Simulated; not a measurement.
# S14C, r2SCAN: a self-consistent calculation at fixed positions

Program: an electronic-structure code (development build), plane waves with its own PAW datasets. The cell is strained, with displaced atoms. It was generated, and needn't be a real material.

## Input

Lengths are in Å, energies in eV and positions fractional. Keys for the starting density, mixing and convergence are left out.

```yaml
crystal:
  lattice:
    - [5.435122, 3.184714, 3.750709]
    - [-5.459977, 3.017447, 3.918926]
    - [-0.157285, -6.410542, 4.001495]
  atoms:
    - { symbol: S, position: [0.306172, 0.695586, 0.003781] }
    - { symbol: S, position: [0.013008, 0.316512, 0.701366] }
    - { symbol: S, position: [0.692205, 0.004343, 0.310096] }
    - { symbol: S, position: [0.693067, 0.305818, 0.004283] }
    - { symbol: S, position: [0.996416, 0.694309, 0.30738] }
    - { symbol: S, position: [0.30343, 0.003183, 0.695375] }
    - { symbol: S, position: [0.228692, 0.846196, 0.227162] }
    - { symbol: S, position: [0.22745, 0.230139, 0.850637] }
    - { symbol: S, position: [0.83425, 0.215199, 0.225269] }
    - { symbol: S, position: [0.775766, 0.150441, 0.776571] }
    - { symbol: S, position: [0.151719, 0.770283, 0.777733] }
    - { symbol: S, position: [0.762279, 0.772976, 0.153985] }
    - { symbol: C, position: [0.502616, 0.507849, 0.496858] }
    - { symbol: S, position: [0.372115, 0.373559, 0.365498] }
    - { symbol: S, position: [0.637496, 0.635946, 0.639412] }
kpoints:
  mp_grid: { grid: [3, 3, 3], shift: [0.0, 0.5, 0.0] }
magnetization:
  spin_polarized: false
scf:
  occupations: { method: fermi_dirac }
  lower_state_search: "off"
hamiltonian:
  pseudopotentials: { kind: paw }
  xc: r2scan
basis:
  ecutwfc: 500
```

## Result

- Free energy: -12931.6748 eV per cell, -862.1117 eV per atom (its zero depends on the PAW datasets)
- Energy extrapolated to zero smearing: -12931.6747 eV per cell
- Valence electrons: 88
- k-points at the start of the run: 14
- Spin: not polarised

Electrons near each atom are the smooth valence density's integral over a sphere (radii in Å: S 1.32, C 1.06). The spheres may overlap, only waves up to 11 Å⁻¹ are summed, and the values aren't ionic charges.

| Atom | Electrons |
|---|---|
| S 1 | 5.41 |
| S 2 | 5.45 |
| S 3 | 5.53 |
| S 4 | 5.40 |
| S 5 | 5.39 |
| S 6 | 5.36 |
| S 7 | 5.37 |
| S 8 | 5.47 |
| S 9 | 5.65 |
| S 10 | 5.26 |
| S 11 | 5.43 |
| S 12 | 5.35 |
| C 13 | 4.26 |
| S 14 | 5.71 |
| S 15 | 5.63 |

Long-wave Fourier components of the smooth valence density, as its integral over the cell times exp(-iG·r), in electrons:

| h k l | d, Å | Re | Im |
|---|---|---|---|
| 0 0 1 | 7.496 | 2.27 | -0.18 |
| 0 1 0 | 7.316 | 1.47 | 0.43 |
| 1 0 0 | 7.244 | 0.88 | 0.18 |
| 1 0 -1 | 5.548 | -5.54 | -1.23 |
| 1 -1 0 | 5.444 | -4.81 | 0.48 |
| 0 1 -1 | 5.407 | -4.79 | -0.05 |
| 0 1 1 | 5.080 | 12.3 | -0.86 |
| 1 0 1 | 4.925 | 12.6 | 0.81 |
| 1 1 0 | 4.895 | 11.7 | 0.56 |
| 1 -1 -1 | 4.497 | -9.81 | -0.25 |
| 1 1 -1 | 4.348 | -9.39 | 1.10 |
| 1 -1 1 | 4.317 | -9.54 | 0.65 |
| 1 1 1 | 3.887 | 17.7 | -1.44 |
| 0 0 2 | 3.748 | -17.0 | 0.60 |

This state isn't known to be the ground state.
